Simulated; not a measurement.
# I4Cu2Hg, PBE: a self-consistent calculation at fixed positions

Program: an electronic-structure code (development build), plane waves with its own PAW datasets. The cell matches entry 1537361 of the Crystallography Open Database, at 1.044 times its volume per atom.

## Input

Lengths are in Å, energies in eV and positions fractional. Keys for the starting density, mixing and convergence are left out.

```yaml
crystal:
  lattice:
    - [0.0, 6.179922, 0.0]
    - [6.179922, 0.0, 0.0]
    - [3.089961, 3.089961, -6.209847]
  atoms:
    - { symbol: I, position: [0.4, 0.4, 0.74] }
    - { symbol: I, position: [0.6, 0.14, 0.26] }
    - { symbol: I, position: [0.86, 0.86, 0.74] }
    - { symbol: I, position: [0.14, 0.6, 0.26] }
    - { symbol: Cu, position: [0.75, 0.25, 0.5] }
    - { symbol: Cu, position: [0.25, 0.75, 0.5] }
    - { symbol: Hg, position: [0.0, 0.0, 0.0] }
kpoints:
  mp_grid: { grid: [3, 3, 3], shift: [0.0, 0.0, 0.5] }
magnetization:
  spin_polarized: false
scf:
  occupations: { method: fermi_dirac, width: 0.0219 }
  lower_state_search: "off"
hamiltonian:
  pseudopotentials: { kind: paw }
  xc: pbe
basis:
  ecutwfc: 420
```

## Result

- Free energy: -57116.9979 eV per cell, -8159.5711 eV per atom (its zero depends on the PAW datasets)
- Energy extrapolated to zero smearing: -57116.9979 eV per cell
- Valence electrons: 126
- k-points at the start of the run: 6
- Spin: not polarised

Electrons near each atom are the smooth valence density's integral over a sphere (radii in Å: I 1.40, Cu 1.40, Hg 1.40). The spheres may overlap, only waves up to 11 Å⁻¹ are summed, and the values aren't ionic charges.

| Atom | Electrons |
|---|---|
| I 1 | 15.09 |
| I 2 | 15.09 |
| I 3 | 15.09 |
| I 4 | 15.09 |
| Cu 5 | 18.42 |
| Cu 6 | 18.42 |
| Hg 7 | 18.54 |

Long-wave Fourier components of the smooth valence density, as its integral over the cell times exp(-iG·r), in electrons:

| h k l | d, Å | Re | Im |
|---|---|---|---|
| 0 0 1 | 6.210 | -21.4 | 0.00 |
| 0 1 0 | 5.533 | 12.2 | 0.00 |
| 0 1 1 | 5.533 | 12.2 | 0.00 |
| 1 0 0 | 5.533 | 12.2 | 0.00 |
| 1 0 1 | 5.533 | 12.2 | 0.00 |
| 1 1 1 | 4.370 | -16.6 | 0.00 |
| 1 -1 0 | 4.370 | -16.6 | 0.00 |
| 1 1 0 | 3.574 | 45.4 | 45.4 |
| 1 1 2 | 3.574 | 45.4 | -45.4 |
| 1 -1 1 | 3.574 | 45.4 | 45.4 |
| 1 -1 -1 | 3.574 | 45.4 | -45.4 |
| 0 1 2 | 3.439 | 18.0 | 0.00 |
| 0 1 -1 | 3.439 | 18.0 | 0.00 |
| 1 0 2 | 3.439 | 18.0 | 0.00 |

This state isn't known to be the ground state.
